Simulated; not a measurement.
# DyO6C3H3, r2SCAN: a self-consistent calculation at fixed positions

Program: an electronic-structure code (development build), plane waves with its own PAW datasets. The cell is a known structure type with other elements put in, at an estimated volume. It was generated, and needn't be a real material.

## Input

Lengths are in Å, energies in eV and positions fractional. Keys for the starting density, mixing and convergence are left out.

```yaml
crystal:
  lattice:
    - [5.282961, 3.050123, 1.355529]
    - [-5.282961, 3.050123, 1.355529]
    - [0.0, -6.100236, 1.355529]
  atoms:
    - { symbol: Dy, position: [0.1538, 0.1538, 0.1538] }
    - { symbol: O, position: [0.7415, 0.4871, 0.7415] }
    - { symbol: O, position: [0.7415, 0.7415, 0.4871] }
    - { symbol: O, position: [0.4871, 0.7415, 0.7415] }
    - { symbol: O, position: [0.0354, 0.4407, 0.0354] }
    - { symbol: O, position: [0.0354, 0.0354, 0.4407] }
    - { symbol: O, position: [0.4407, 0.0354, 0.0354] }
    - { symbol: C, position: [0.7688, 0.3094, 0.7688] }
    - { symbol: C, position: [0.7688, 0.7688, 0.3094] }
    - { symbol: C, position: [0.3094, 0.7688, 0.7688] }
    - { symbol: H, position: [0.556, 0.045, 0.556] }
    - { symbol: H, position: [0.556, 0.556, 0.045] }
    - { symbol: H, position: [0.045, 0.556, 0.556] }
kpoints:
  mp_grid: { grid: [5, 5, 5], shift: [0.5, 0.5, 0.5] }
magnetization:
  spin_polarized: false
scf:
  occupations: { method: cold, width: 0.0418 }
  lower_state_search: standard
hamiltonian:
  pseudopotentials: { kind: paw }
  xc: r2scan
basis:
  ecutwfc: 500
```

## Result

- Free energy: -14830.2458 eV per cell, -1140.7881 eV per atom (its zero depends on the PAW datasets)
- Energy extrapolated to zero smearing: -14830.2370 eV per cell
- Valence electrons: 71
- k-points at the start of the run: 19
- Spin: not polarised

Electrons near each atom are the smooth valence density's integral over a sphere (radii in Å: Dy 1.40, O 0.95, C 1.06, H 0.66). The spheres may overlap, only waves up to 11 Å⁻¹ are summed, and the values aren't ionic charges.

| Atom | Electrons |
|---|---|
| Dy 1 | 17.50 |
| O 2 | 6.00 |
| O 3 | 6.00 |
| O 4 | 6.00 |
| O 5 | 6.03 |
| O 6 | 6.03 |
| O 7 | 6.03 |
| C 8 | 5.85 |
| C 9 | 5.85 |
| C 10 | 5.85 |
| H 11 | 1.03 |
| H 12 | 1.03 |
| H 13 | 1.03 |

Long-wave Fourier components of the smooth valence density, as its integral over the cell times exp(-iG·r), in electrons:

| h k l | d, Å | Re | Im |
|---|---|---|---|
| 0 1 -1 | 5.283 | 14.3 | 0.00 |
| 1 0 -1 | 5.283 | 14.3 | 0.00 |
| 1 -1 0 | 5.283 | 14.3 | 0.00 |
| 1 0 0 | 3.716 | 6.62 | -3.15 |
| 0 0 1 | 3.716 | 6.62 | -3.15 |
| 0 1 0 | 3.716 | 6.62 | -3.15 |
| 1 1 -2 | 3.050 | -0.98 | 1.81 |
| 1 -2 1 | 3.050 | -0.98 | 1.81 |
| 2 -1 -1 | 3.050 | -0.98 | -1.81 |
| 1 1 -1 | 3.039 | -7.99 | -17.7 |
| 1 -1 1 | 3.039 | -7.99 | -17.7 |
| 1 -1 -1 | 3.039 | -7.99 | 17.7 |
| 0 2 -2 | 2.642 | 21.3 | 0.00 |
| 2 0 -2 | 2.642 | 21.3 | 0.00 |

This state isn't known to be the ground state.
